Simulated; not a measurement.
# Pd4Br4Ag4S4, PBEsol: a self-consistent calculation at fixed positions

Program: an electronic-structure code (development build), plane waves with its own PAW datasets. The cell is a known structure type with other elements put in, at an estimated volume. It was generated, and needn't be a real material.

## Input

Lengths are in Å, energies in eV and positions fractional. Keys for the starting density, mixing and convergence are left out.

```yaml
crystal:
  lattice:
    - [9.239888, 0.0, 0.0]
    - [0.0, 4.463839, 0.0]
    - [0.0, 0.0, 9.027279]
  atoms:
    - { symbol: Pd, position: [0.25, 0.5, 0.76843] }
    - { symbol: Pd, position: [0.75, 0.5, 0.23157] }
    - { symbol: Br, position: [0.25, 0.0, 0.984] }
    - { symbol: Br, position: [0.75, 0.0, 0.016] }
    - { symbol: Br, position: [0.25, 0.0, 0.4843] }
    - { symbol: Br, position: [0.75, 0.0, 0.5157] }
    - { symbol: Ag, position: [0.0768, 0.0, 0.2061] }
    - { symbol: Ag, position: [0.4232, 0.0, 0.2061] }
    - { symbol: Ag, position: [0.5768, 0.0, 0.7939] }
    - { symbol: Ag, position: [0.9232, 0.0, 0.7939] }
    - { symbol: S, position: [0.0058, 0.5, 0.7497] }
    - { symbol: S, position: [0.4942, 0.5, 0.7497] }
    - { symbol: S, position: [0.5058, 0.5, 0.2503] }
    - { symbol: S, position: [0.9942, 0.5, 0.2503] }
    - { symbol: Pd, position: [0.0, 0.5, 0.5] }
    - { symbol: Pd, position: [0.5, 0.5, 0.5] }
kpoints:
  mp_grid: { grid: [2, 4, 2], shift: [0.5, 0.5, 0.0] }
magnetization:
  spin_polarized: false
scf:
  occupations: { method: fermi_dirac }
  lower_state_search: "off"
hamiltonian:
  pseudopotentials: { kind: paw }
  xc: pbesol
basis:
  ecutwfc: 420
```

## Result

- Free energy: -72201.3154 eV per cell, -4512.5822 eV per atom (its zero depends on the PAW datasets)
- Energy extrapolated to zero smearing: -72201.1654 eV per cell
- Valence electrons: 200
- k-points at the start of the run: 4
- Spin: not polarised

Electrons near each atom are the smooth valence density's integral over a sphere (radii in Å: Pd 1.40, Br 1.40, Ag 1.40, S 1.32). The spheres may overlap, only waves up to 11 Å⁻¹ are summed, and the values aren't ionic charges.

| Atom | Electrons |
|---|---|
| Pd 1 | 17.23 |
| Pd 2 | 17.23 |
| Br 3 | 6.06 |
| Br 4 | 6.06 |
| Br 5 | 5.90 |
| Br 6 | 5.90 |
| Ag 7 | 18.11 |
| Ag 8 | 18.11 |
| Ag 9 | 18.11 |
| Ag 10 | 18.11 |
| S 11 | 5.59 |
| S 12 | 5.59 |
| S 13 | 5.59 |
| S 14 | 5.59 |
| Pd 15 | 17.23 |
| Pd 16 | 17.23 |

Long-wave Fourier components of the smooth valence density, as its integral over the cell times exp(-iG·r), in electrons:

| h k l | d, Å | Re | Im |
|---|---|---|---|
| 0 0 1 | 9.027 | -10.6 | 0.00 |
| 1 0 1 | 6.457 | 2.24 | 0.00 |
| 1 0 -1 | 6.457 | -2.24 | 0.00 |
| 2 0 0 | 4.620 | 33.5 | 0.00 |
| 0 0 2 | 4.514 | -50.4 | 0.00 |
| 0 1 0 | 4.464 | 6.14 | 0.00 |
| 2 0 1 | 4.113 | -22.0 | 0.00 |
| 2 0 -1 | 4.113 | -22.0 | 0.00 |
| 1 0 2 | 4.056 | -4.74 | 0.00 |
| 1 0 -2 | 4.056 | 4.74 | 0.00 |
| 0 1 1 | 4.001 | 40.6 | 0.00 |
| 0 1 -1 | 4.001 | 40.6 | 0.00 |
| 1 1 1 | 3.672 | -52.2 | 0.00 |
| 1 1 -1 | 3.672 | 52.2 | 0.00 |

This state isn't known to be the ground state.
